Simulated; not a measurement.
# YbMn2Bi2, PBE +U: a self-consistent calculation at fixed positions

Program: an electronic-structure code (development build), plane waves with its own PAW datasets. The cell is a known structure type with other elements put in, then strained and with its atoms displaced. It was generated, and needn't be a real material.

## Input

Lengths are in Å, energies in eV and positions fractional. Keys for the starting density, mixing and convergence are left out.

```yaml
crystal:
  lattice:
    - [4.630696, 0.026467, -0.005357]
    - [-2.292427, 3.886325, 0.144804]
    - [-0.008813, 0.269976, 7.416957]
  atoms:
    - { symbol: Yb, position: [0.002862, 0.965777, 0.996943] }
    - { symbol: Mn, position: [0.328853, 0.650983, 0.622984] }
    - { symbol: Mn, position: [0.652707, 0.335238, 0.365893] }
    - { symbol: Bi, position: [0.327914, 0.648077, 0.260607] }
    - { symbol: Bi, position: [0.631928, 0.293184, 0.739583] }
kpoints:
  mp_grid: { grid: [5, 5, 3], shift: [0.5, 0.0, 0.0] }
magnetization:
  spin_polarized: true
scf:
  occupations: { method: fermi_dirac }
hamiltonian:
  pseudopotentials: { kind: paw }
  xc: pbe
  hubbard: { projectors: atomic, sites: [{ species: Mn, l: d, u_eff: 4.55 }] }
basis:
  ecutwfc: 420
```

## Result

- Free energy: -46382.6128 eV per cell, -9276.5226 eV per atom (its zero depends on the PAW datasets)
- Energy extrapolated to zero smearing: -46382.5780 eV per cell
- Valence electrons: 84
- k-points at the start of the run: 38
- Spin: collinear
- Total spin moment of the cell: about 0.0 μB

Electrons near each atom are the smooth valence density's integral over a sphere (radii in Å: Yb 1.40, Mn 1.40, Bi 1.40). The spheres may overlap, only waves up to 11 Å⁻¹ are summed, and the values aren't ionic charges. The spin moments are the program's own, from other spheres that don't overlap.

| Atom | Electrons | Spin moment, μB |
|---|---|---|
| Yb 1 | 22.01 | 0.00 |
| Mn 2 | 14.00 | -4.38 |
| Mn 3 | 14.01 | 4.34 |
| Bi 4 | 13.17 | -0.01 |
| Bi 5 | 13.15 | 0.01 |

Long-wave Fourier components of the smooth valence density, as its integral over the cell times exp(-iG·r), in electrons:

| h k l | d, Å | Re | Im |
|---|---|---|---|
| 0 0 1 | 7.402 | 1.20 | -0.24 |
| 1 0 0 | 4.000 | -5.33 | -2.57 |
| 1 -1 0 | 3.959 | -1.46 | -3.94 |
| 0 1 0 | 3.892 | -3.25 | 1.81 |
| 0 0 2 | 3.701 | -1.92 | 0.66 |
| 1 0 1 | 3.571 | 25.5 | 0.23 |
| 0 1 1 | 3.553 | 29.4 | 6.95 |
| 1 -1 -1 | 3.550 | 22.9 | -4.02 |
| 1 0 -1 | 3.469 | 27.6 | 1.18 |
| 1 -1 1 | 3.435 | 25.7 | -5.13 |
| 0 1 -1 | 3.346 | 23.5 | 0.74 |
| 0 1 2 | 2.785 | 36.6 | 6.68 |
| 1 0 2 | 2.765 | 9.39 | -0.52 |
| 1 -1 -2 | 2.759 | 6.30 | -3.73 |

This state isn't known to be the ground state.
